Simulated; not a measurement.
# NaScSe2, r2SCAN: a self-consistent calculation at fixed positions

Program: an electronic-structure code (development build), plane waves with its own PAW datasets. The cell is a known structure type with other elements put in, at an estimated volume. It was generated, and needn't be a real material.

## Input

Lengths are in Å, energies in eV and positions fractional. Keys for the starting density, mixing and convergence are left out.

```yaml
crystal:
  lattice:
    - [4.055876, 0.0, 0.0]
    - [-2.027938, 3.512492, 0.0]
    - [-2.027938, 1.170831, 7.216426]
  atoms:
    - { symbol: Na, position: [0.0, 0.0, 0.0] }
    - { symbol: Sc, position: [0.5, 0.5, 0.5] }
    - { symbol: Se, position: [0.2401, 0.7599, 0.7203] }
    - { symbol: Se, position: [0.7599, 0.2401, 0.2797] }
kpoints:
  mp_grid: { grid: [5, 5, 3], shift: [0.5, 0.5, 0.5] }
magnetization:
  spin_polarized: false
scf:
  occupations: { method: fermi_dirac }
  lower_state_search: "off"
hamiltonian:
  pseudopotentials: { kind: paw }
  xc: r2scan
basis:
  ecutwfc: 500
```

## Result

- Free energy: -14592.6433 eV per cell, -3648.1608 eV per atom (its zero depends on the PAW datasets)
- Energy extrapolated to zero smearing: -14592.6433 eV per cell
- Valence electrons: 52
- k-points at the start of the run: 24
- Spin: not polarised

Electrons near each atom are the smooth valence density's integral over a sphere (radii in Å: Na 1.40, Sc 1.40, Se 1.40). The spheres may overlap, only waves up to 11 Å⁻¹ are summed, and the values aren't ionic charges.

| Atom | Electrons |
|---|---|
| Na 1 | 8.20 |
| Sc 2 | 9.23 |
| Se 3 | 15.08 |
| Se 4 | 15.08 |

Long-wave Fourier components of the smooth valence density, as its integral over the cell times exp(-iG·r), in electrons:

| h k l | d, Å | Re | Im |
|---|---|---|---|
| 0 0 1 | 7.216 | -6.86 | 0.00 |
| 0 0 2 | 3.608 | -8.53 | 0.00 |
| 0 1 0 | 3.467 | 1.58 | 0.00 |
| 1 0 0 | 3.467 | 1.58 | 0.00 |
| 1 -1 -1 | 3.467 | 1.58 | 0.00 |
| 0 1 1 | 3.341 | -9.57 | 0.00 |
| 1 -1 0 | 3.341 | -9.57 | 0.00 |
| 1 0 -1 | 3.341 | -9.57 | 0.00 |
| 0 1 -1 | 2.946 | 33.6 | 0.00 |
| 1 0 1 | 2.946 | 33.6 | 0.00 |
| 1 -1 -2 | 2.946 | 33.6 | 0.00 |
| 0 1 2 | 2.728 | 6.95 | 0.00 |
| 1 0 -2 | 2.728 | 6.95 | 0.00 |
| 1 -1 1 | 2.728 | 6.95 | 0.00 |

This state isn't known to be the ground state.
